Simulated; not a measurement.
# Fe2K2S4, PBE +U with spin-orbit coupling: a self-consistent calculation at fixed positions

Program: an electronic-structure code (development build), plane waves with its own PAW datasets. The cell matches entry 1008695 of the Crystallography Open Database, at 1.035 times its volume per atom.

## Input

Lengths are in Å, energies in eV and positions fractional. Keys for the starting density, mixing and convergence are left out.

```yaml
crystal:
  lattice:
    - [3.58228594, 5.73054468, 0.0]
    - [3.58228594, -5.73054468, 0.0]
    - [2.15328669, 0.0, -5.02399164]
  atoms:
    - { symbol: Fe, position: [0.002, 0.998, 0.75], spin: 4, spin_axis: [0.53007, 0.84795, 0.0] }
    - { symbol: Fe, position: [0.998, 0.002, 0.25], spin: 4, spin_axis: [0.53007, 0.84795, 0.0] }
    - { symbol: K, position: [0.359, 0.641, 0.75] }
    - { symbol: K, position: [0.641, 0.359, 0.25] }
    - { symbol: S, position: [0.295, 0.077, 0.877] }
    - { symbol: S, position: [0.923, 0.705, 0.623] }
    - { symbol: S, position: [0.705, 0.923, 0.123] }
    - { symbol: S, position: [0.077, 0.295, 0.377] }
kpoints:
  mp_grid: { grid: [3, 3, 4], shift: [0.0, 0.0, 0.0] }
magnetization:
  noncollinear: true
  spin_orbit: true
scf:
  occupations: { method: fermi_dirac }
hamiltonian:
  pseudopotentials: { kind: paw_fr }
  xc: pbe
  hubbard: { projectors: atomic, sites: [{ species: Fe, l: d, u_eff: 6.74 }] }
basis:
  ecutwfc: 420
```

## Result

- Free energy: -15643.8376 eV per cell, -1955.4797 eV per atom (its zero depends on the PAW datasets)
- Energy extrapolated to zero smearing: -15643.8358 eV per cell
- Valence electrons: 74
- k-points at the start of the run: 36 (the crystal's symmetry wasn't imposed)
- Spin: spinor wavefunctions
- Total spin moment of the cell: about (0.0, 0.0, 0.0) μB

Electrons near each atom are the smooth valence density's integral over a sphere (radii in Å: Fe 1.40, K 1.40, S 1.32). The spheres may overlap, only waves up to 11 Å⁻¹ are summed, and the values aren't ionic charges. The spin moments are the program's own, under a smooth weight round each atom that overlaps its neighbours', so an atom can show some of a neighbour's spin and they needn't add up to the total.

| Atom | Electrons | Spin moment (x, y, z), μB |
|---|---|---|
| Fe 1 | 15.94 | 1.51, -0.20, 2.87 |
| Fe 2 | 15.94 | -1.51, 0.20, -2.87 |
| K 3 | 7.81 | 0.00, 0.00, 0.00 |
| K 4 | 7.81 | 0.00, 0.00, 0.00 |
| S 5 | 5.45 | 0.05, -0.01, 0.10 |
| S 6 | 5.45 | 0.05, -0.01, 0.10 |
| S 7 | 5.45 | -0.05, 0.01, -0.10 |
| S 8 | 5.45 | -0.05, 0.01, -0.10 |

Eigenvalues of the Hubbard occupation matrices (spin and orbital together):

- Fe 1 3d: 0.10 0.14 0.34 0.53 0.68 0.98 0.99 0.99 0.99 1.00
- Fe 2 3d: 0.10 0.14 0.34 0.53 0.68 0.98 0.99 0.99 0.99 1.00

Long-wave Fourier components of the smooth valence density, as its integral over the cell times exp(-iG·r), in electrons:

| h k l | d, Å | Re | Im |
|---|---|---|---|
| 1 -1 0 | 5.731 | 29.5 | 0.00 |
| 0 1 0 | 5.710 | 25.2 | 0.00 |
| 1 0 0 | 5.710 | 25.2 | 0.00 |
| 0 1 1 | 4.638 | -6.45 | 0.00 |
| 1 0 1 | 4.638 | 6.45 | 0.00 |
| 1 -1 -1 | 3.778 | 1.11 | 0.00 |
| 1 -1 1 | 3.778 | -1.11 | 0.00 |
| 2 -1 0 | 3.304 | 31.0 | 0.00 |
| 1 -2 0 | 3.304 | 31.0 | 0.00 |
| 1 1 0 | 3.293 | 26.2 | 0.00 |
| 1 0 -1 | 3.260 | -15.8 | 0.00 |
| 0 1 -1 | 3.260 | 15.8 | 0.00 |
| 1 -2 -1 | 3.052 | -1.96 | 0.00 |
| 2 -1 1 | 3.052 | 1.96 | 0.00 |

This state isn't known to be the ground state.
